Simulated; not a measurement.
# Rh2SeGe2, a composed functional: a self-consistent calculation at fixed positions

Program: an electronic-structure code (development build), plane waves with its own PAW datasets. The cell is a known structure type with other elements put in, at an estimated volume. It was generated, and needn't be a real material.

## Input

Lengths are in Å, energies in eV and positions fractional. Keys for the starting density, mixing and convergence are left out.

```yaml
crystal:
  lattice:
    - [0.0, 4.10633368, 0.0]
    - [4.10633368, 0.0, 0.0]
    - [2.05316684, 2.05316684, -5.06618902]
  atoms:
    - { symbol: Rh, position: [0.75, 0.25, 0.5] }
    - { symbol: Rh, position: [0.25, 0.75, 0.5] }
    - { symbol: Se, position: [0.0, 0.0, 0.0] }
    - { symbol: Ge, position: [0.362, 0.362, 0.276] }
    - { symbol: Ge, position: [0.638, 0.638, 0.724] }
kpoints:
  mp_grid: { grid: [5, 5, 4], shift: [0.5, 0.5, 0.0] }
magnetization:
  spin_polarized: false
scf:
  occupations: { method: fermi_dirac, width: 0.0784 }
  lower_state_search: "off"
hamiltonian:
  pseudopotentials: { kind: paw }
  xc: { exchange: { rpbe: 0.56, pbe: 0.44 }, correlation: pbe }
basis:
  ecutwfc: 420
```

## Result

- Free energy: -26882.7172 eV per cell, -5376.5434 eV per atom (its zero depends on the PAW datasets)
- Energy extrapolated to zero smearing: -26882.6853 eV per cell
- Valence electrons: 78
- k-points at the start of the run: 33
- Spin: not polarised

Electrons near each atom are the smooth valence density's integral over a sphere (radii in Å: Rh 1.40, Se 1.40, Ge 1.40). The spheres may overlap, only waves up to 11 Å⁻¹ are summed, and the values aren't ionic charges.

| Atom | Electrons |
|---|---|
| Rh 1 | 16.61 |
| Rh 2 | 16.61 |
| Se 3 | 14.73 |
| Ge 4 | 13.44 |
| Ge 5 | 13.44 |

Long-wave Fourier components of the smooth valence density, as its integral over the cell times exp(-iG·r), in electrons:

| h k l | d, Å | Re | Im |
|---|---|---|---|
| 0 0 1 | 5.066 | -18.7 | 0.00 |
| 0 1 0 | 3.806 | -1.70 | 0.00 |
| 0 1 1 | 3.806 | -1.71 | 0.00 |
| 1 0 0 | 3.806 | -1.70 | 0.00 |
| 1 0 1 | 3.806 | -1.71 | 0.00 |
| 1 1 1 | 2.904 | 8.56 | 0.00 |
| 1 -1 0 | 2.904 | 8.56 | 0.00 |
| 0 1 2 | 2.608 | 25.1 | 0.00 |
| 0 1 -1 | 2.608 | 25.1 | 0.00 |
| 1 0 2 | 2.608 | 25.1 | 0.00 |
| 1 0 -1 | 2.608 | 25.1 | 0.00 |
| 0 0 2 | 2.533 | 11.6 | 0.00 |
| 1 1 0 | 2.519 | 24.8 | 0.00 |
| 1 1 2 | 2.519 | 24.8 | 0.00 |

This state isn't known to be the ground state.
